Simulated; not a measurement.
# Y2S6Ag2Ba2, PBE: a self-consistent calculation at fixed positions

Program: an electronic-structure code (development build), plane waves with its own PAW datasets. The cell is a known structure type with other elements put in, then strained and with its atoms displaced. It was generated, and needn't be a real material.

## Input

Lengths are in Å, energies in eV and positions fractional. Keys for the starting density, mixing and convergence are left out.

```yaml
crystal:
  lattice:
    - [3.9952, 0.033849, -0.014629]
    - [1.941584, -6.873731, 0.043318]
    - [0.036705, 0.076767, -10.664165]
  atoms:
    - { symbol: "Y", position: [0.014159, 0.006156, 0.993416] }
    - { symbol: "Y", position: [0.954415, 0.018287, 0.505123] }
    - { symbol: S, position: [0.644038, 0.714279, 0.96412] }
    - { symbol: S, position: [0.369523, 0.274341, 0.453291] }
    - { symbol: S, position: [0.395392, 0.258791, 0.054955] }
    - { symbol: S, position: [0.591678, 0.750819, 0.553622] }
    - { symbol: Ag, position: [0.533649, 0.922836, 0.749427] }
    - { symbol: Ag, position: [0.48212, 0.051056, 0.247861] }
    - { symbol: S, position: [0.093687, 0.829894, 0.230569] }
    - { symbol: S, position: [0.954539, 0.153326, 0.738601] }
    - { symbol: Ba, position: [0.24523, 0.503138, 0.76193] }
    - { symbol: Ba, position: [0.738549, 0.486192, 0.237253] }
kpoints:
  mp_grid: { grid: [5, 3, 2], shift: [0.0, 0.0, 0.0] }
magnetization:
  spin_polarized: false
scf:
  occupations: { method: fermi_dirac }
  lower_state_search: "off"
hamiltonian:
  pseudopotentials: { kind: paw }
  xc: pbe
basis:
  ecutwfc: 420
```

## Result

- Free energy: -40209.0251 eV per cell, -3350.7521 eV per atom (its zero depends on the PAW datasets)
- Energy extrapolated to zero smearing: -40209.0250 eV per cell
- Valence electrons: 116
- k-points at the start of the run: 16
- Spin: not polarised

Electrons near each atom are the smooth valence density's integral over a sphere (radii in Å: Y 1.40, S 1.32, Ag 1.40, Ba 1.40). The spheres may overlap, only waves up to 11 Å⁻¹ are summed, and the values aren't ionic charges.

| Atom | Electrons |
|---|---|
| Y 1 | 8.80 |
| Y 2 | 8.85 |
| S 3 | 5.31 |
| S 4 | 5.35 |
| S 5 | 5.41 |
| S 6 | 5.39 |
| Ag 7 | 18.21 |
| Ag 8 | 18.16 |
| S 9 | 5.40 |
| S 10 | 5.45 |
| Ba 11 | 7.35 |
| Ba 12 | 7.36 |

Long-wave Fourier components of the smooth valence density, as its integral over the cell times exp(-iG·r), in electrons:

| h k l | d, Å | Re | Im |
|---|---|---|---|
| 0 0 1 | 10.663 | 1.90 | 0.33 |
| 0 1 0 | 6.889 | 37.9 | 0.99 |
| 0 1 -1 | 5.825 | 9.88 | 1.39 |
| 0 1 1 | 5.749 | -12.7 | 1.45 |
| 0 0 2 | 5.332 | -23.4 | -3.61 |
| 0 1 -2 | 4.246 | -9.29 | -1.15 |
| 0 1 2 | 4.187 | -8.04 | -4.64 |
| 1 0 0 | 3.854 | -20.5 | 1.65 |
| 1 1 0 | 3.820 | -17.2 | -1.17 |
| 1 0 1 | 3.637 | -0.58 | 0.44 |
| 1 0 -1 | 3.612 | 1.66 | -3.14 |
| 1 1 1 | 3.599 | 4.90 | -1.58 |
| 1 1 -1 | 3.593 | -4.87 | -1.00 |
| 0 0 3 | 3.554 | -2.66 | 0.68 |

This state isn't known to be the ground state.
